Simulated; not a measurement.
# Sn4Y4Au4, a composed functional: a self-consistent calculation at fixed positions

Program: an electronic-structure code (development build), plane waves with its own PAW datasets. The cell is disordered. It was generated, and needn't be a real material.

## Input

Lengths are in Å, energies in eV and positions fractional. Keys for the starting density, mixing and convergence are left out.

```yaml
crystal:
  lattice:
    - [7.18813, -0.699046, -0.414119]
    - [-0.150041, 6.812794, -0.506977]
    - [0.027421, -0.669414, 6.418129]
  atoms:
    - { symbol: Sn, position: [0.081037, 0.544653, 0.925426] }
    - { symbol: Sn, position: [0.468464, 0.922523, 0.123861] }
    - { symbol: Sn, position: [0.443461, 0.158549, 0.821062] }
    - { symbol: Sn, position: [0.759115, 0.357781, 0.69359] }
    - { symbol: "Y", position: [0.020613, 0.076423, 0.855847] }
    - { symbol: "Y", position: [0.8737, 0.886812, 0.283321] }
    - { symbol: "Y", position: [0.621356, 0.76744, 0.687654] }
    - { symbol: "Y", position: [0.414152, 0.498247, 0.218491] }
    - { symbol: Au, position: [0.240031, 0.843154, 0.520776] }
    - { symbol: Au, position: [0.015401, 0.499651, 0.357918] }
    - { symbol: Au, position: [0.730499, 0.247084, 0.138453] }
    - { symbol: Au, position: [0.218616, 0.232752, 0.496774] }
kpoints:
  mp_grid: { grid: [3, 3, 3], shift: [0.0, 0.0, 0.5] }
magnetization:
  spin_polarized: false
scf:
  occupations: { method: fermi_dirac }
  lower_state_search: "off"
hamiltonian:
  pseudopotentials: { kind: paw }
  xc: { exchange: { pbe: 0.28, b88: 0.72 }, correlation: pbe }
basis:
  ecutwfc: 420
```

## Result

- Free energy: -92307.2306 eV per cell, -7692.2692 eV per atom (its zero depends on the PAW datasets)
- Energy extrapolated to zero smearing: -92307.0951 eV per cell
- Valence electrons: 176
- k-points at the start of the run: 14
- Spin: not polarised

Electrons near each atom are the smooth valence density's integral over a sphere (radii in Å: Sn 1.40, Y 1.40, Au 1.40). The spheres may overlap, only waves up to 11 Å⁻¹ are summed, and the values aren't ionic charges.

| Atom | Electrons |
|---|---|
| Sn 1 | 12.24 |
| Sn 2 | 12.34 |
| Sn 3 | 12.49 |
| Sn 4 | 12.33 |
| Y 5 | 8.89 |
| Y 6 | 8.82 |
| Y 7 | 8.88 |
| Y 8 | 8.86 |
| Au 9 | 17.92 |
| Au 10 | 17.89 |
| Au 11 | 17.95 |
| Au 12 | 17.89 |

Long-wave Fourier components of the smooth valence density, as the integral over the cell of the density times exp(-iG·r), in electrons:

| h k l | d, Å | Re | Im |
|---|---|---|---|
| 1 0 0 | 7.172 | 8.35 | -12.1 |
| 0 1 0 | 6.673 | -0.57 | -19.9 |
| 0 0 1 | 6.338 | -11.0 | -7.15 |
| 1 -1 0 | 5.218 | -34.6 | -6.06 |
| 0 1 -1 | 5.085 | -2.00 | -17.2 |
| 1 0 -1 | 4.908 | -18.1 | 30.6 |
| 1 1 0 | 4.610 | -10.7 | -6.25 |
| 1 0 1 | 4.604 | -10.4 | 19.6 |
| 1 -1 1 | 4.234 | -1.30 | 17.1 |
| 0 1 1 | 4.225 | 8.01 | 0.13 |
| 1 1 -1 | 4.067 | -6.11 | 19.7 |
| 1 -1 -1 | 3.850 | -27.6 | -2.12 |
| 2 0 0 | 3.586 | -5.16 | -5.90 |
| 1 1 1 | 3.461 | 19.5 | 13.8 |

This state isn't known to be the ground state.
